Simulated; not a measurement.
# Ni4N6, a composed functional: a self-consistent calculation at fixed positions

Program: an electronic-structure code (development build), plane waves with its own PAW datasets. The cell is a known structure type with other elements put in, at an estimated volume. It was generated, and needn't be a real material.

## Input

Lengths are in Å, energies in eV and positions fractional. Keys for the starting density, mixing and convergence are left out.

```yaml
crystal:
  lattice:
    - [2.28306564, 3.95438, 0.0]
    - [-2.28306564, 3.95438, 0.0]
    - [0.0, -2.636254, 4.15632182]
  atoms:
    - { symbol: Ni, position: [0.35228, 0.35228, 0.05684] }
    - { symbol: Ni, position: [0.14772, 0.14772, 0.44316] }
    - { symbol: Ni, position: [0.64772, 0.64772, 0.94316] }
    - { symbol: Ni, position: [0.85228, 0.85228, 0.55684] }
    - { symbol: "N", position: [0.94401, 0.55599, 0.75] }
    - { symbol: "N", position: [0.25, 0.94401, 0.75] }
    - { symbol: "N", position: [0.55599, 0.25, 0.75] }
    - { symbol: "N", position: [0.05599, 0.44401, 0.25] }
    - { symbol: "N", position: [0.75, 0.05599, 0.25] }
    - { symbol: "N", position: [0.44401, 0.75, 0.25] }
kpoints:
  mp_grid: { grid: [5, 5, 4], shift: [0.0, 0.0, 0.5] }
magnetization:
  spin_polarized: false
scf:
  occupations: { method: methfessel_paxton, width: 0.123 }
  lower_state_search: "off"
hamiltonian:
  pseudopotentials: { kind: paw }
  xc: { exchange: r2scan, correlation: pbesol }
basis:
  ecutwfc: 500
```

## Result

- Free energy: -25707.0003 eV per cell, -2570.7000 eV per atom (its zero depends on the PAW datasets)
- Energy extrapolated to zero smearing: -25706.9990 eV per cell
- Valence electrons: 102
- k-points at the start of the run: 30
- Spin: not polarised

Electrons near each atom are the smooth valence density's integral over a sphere (radii in Å: Ni 1.38, N 1.02). The spheres may overlap, only waves up to 11 Å⁻¹ are summed, and the values aren't ionic charges.

| Atom | Electrons |
|---|---|
| Ni 1 | 19.94 |
| Ni 2 | 19.94 |
| Ni 3 | 19.94 |
| Ni 4 | 19.94 |
| N 5 | 5.12 |
| N 6 | 5.12 |
| N 7 | 5.12 |
| N 8 | 5.12 |
| N 9 | 5.12 |
| N 10 | 5.12 |

Long-wave Fourier components of the smooth valence density, as its integral over the cell times exp(-iG·r), in electrons:

| h k l | d, Å | Re | Im |
|---|---|---|---|
| 0 1 -1 | 3.339 | -18.0 | 0.00 |
| 1 0 -1 | 3.339 | -18.0 | 0.00 |
| 1 1 0 | 3.339 | -18.0 | 0.00 |
| 1 1 -2 | 2.448 | -38.8 | 0.00 |
| 0 1 1 | 2.448 | -38.8 | 0.00 |
| 1 0 1 | 2.448 | -38.8 | 0.00 |
| 1 2 -1 | 2.283 | 38.7 | 0.00 |
| 1 -1 0 | 2.283 | 38.7 | 0.00 |
| 2 1 -1 | 2.283 | 38.7 | 0.00 |
| 0 0 2 | 2.078 | 19.1 | 0.00 |
| 1 2 -2 | 2.001 | -10.5 | 0.00 |
| 1 -1 1 | 2.001 | 10.5 | 0.00 |
| 1 -1 -1 | 2.001 | -10.5 | 0.00 |
| 2 1 -2 | 2.001 | 10.5 | 0.00 |

This state isn't known to be the ground state.
